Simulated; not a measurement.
# Ru4Se8, PBE: a self-consistent calculation at fixed positions

Program: an electronic-structure code (development build), plane waves with its own PAW datasets. The cell is a known structure type with other elements put in, then strained and with its atoms displaced. It was generated, and needn't be a real material.

## Input

Lengths are in Å, energies in eV and positions fractional. Keys for the starting density, mixing and convergence are left out.

```yaml
crystal:
  lattice:
    - [5.902725, 0.119746, 0.094475]
    - [0.119746, 5.765698, -0.001521]
    - [0.094475, -0.001521, 5.745238]
  atoms:
    - { symbol: Ru, position: [0.995584, 0.996414, 0.036316] }
    - { symbol: Ru, position: [0.486013, 0.9814, 0.487922] }
    - { symbol: Ru, position: [0.538742, 0.460044, 0.960136] }
    - { symbol: Ru, position: [0.053283, 0.435332, 0.531831] }
    - { symbol: Se, position: [0.410985, 0.381168, 0.429804] }
    - { symbol: Se, position: [0.11119, 0.614106, 0.895102] }
    - { symbol: Se, position: [0.859298, 0.103343, 0.604594] }
    - { symbol: Se, position: [0.645482, 0.903217, 0.135585] }
    - { symbol: Se, position: [0.62269, 0.597779, 0.581824] }
    - { symbol: Se, position: [0.858469, 0.39582, 0.106957] }
    - { symbol: Se, position: [0.081288, 0.892957, 0.36867] }
    - { symbol: Se, position: [0.354169, 0.165742, 0.876759] }
kpoints:
  mp_grid: { grid: [3, 3, 3], shift: [0.5, 0.0, 0.0] }
magnetization:
  spin_polarized: false
scf:
  occupations: { method: fermi_dirac }
  lower_state_search: "off"
hamiltonian:
  pseudopotentials: { kind: paw }
  xc: pbe
basis:
  ecutwfc: 420
```

## Result

- Free energy: -67261.2158 eV per cell, -5605.1013 eV per atom (its zero depends on the PAW datasets)
- Energy extrapolated to zero smearing: -67261.1400 eV per cell
- Valence electrons: 192
- k-points at the start of the run: 14
- Spin: not polarised

Electrons near each atom are the smooth valence density's integral over a sphere (radii in Å: Ru 1.40, Se 1.40). The spheres may overlap, only waves up to 11 Å⁻¹ are summed, and the values aren't ionic charges.

| Atom | Electrons |
|---|---|
| Ru 1 | 16.01 |
| Ru 2 | 15.67 |
| Ru 3 | 15.92 |
| Ru 4 | 15.60 |
| Se 5 | 16.00 |
| Se 6 | 15.39 |
| Se 7 | 15.57 |
| Se 8 | 15.56 |
| Se 9 | 15.80 |
| Se 10 | 15.72 |
| Se 11 | 15.82 |
| Se 12 | 15.55 |

Long-wave Fourier components of the smooth valence density, as its integral over the cell times exp(-iG·r), in electrons:

| h k l | d, Å | Re | Im |
|---|---|---|---|
| 1 0 0 | 5.897 | 1.31 | 6.21 |
| 0 1 0 | 5.762 | -1.21 | -11.6 |
| 0 0 1 | 5.743 | -4.62 | 0.26 |
| 1 1 0 | 4.208 | 3.78 | 7.52 |
| 1 0 1 | 4.183 | 16.4 | -0.49 |
| 0 1 -1 | 4.071 | -10.2 | 14.2 |
| 0 1 1 | 4.065 | 6.38 | -13.7 |
| 1 0 -1 | 4.049 | 0.22 | 7.77 |
| 1 -1 0 | 4.039 | 11.1 | -2.82 |
| 1 1 1 | 3.431 | 0.88 | -0.22 |
| 1 1 -1 | 3.359 | 5.51 | 6.70 |
| 1 -1 1 | 3.341 | -1.48 | -12.5 |
| 1 -1 -1 | 3.268 | -0.77 | -13.0 |
| 2 0 0 | 2.948 | 37.6 | -8.06 |

This state isn't known to be the ground state.
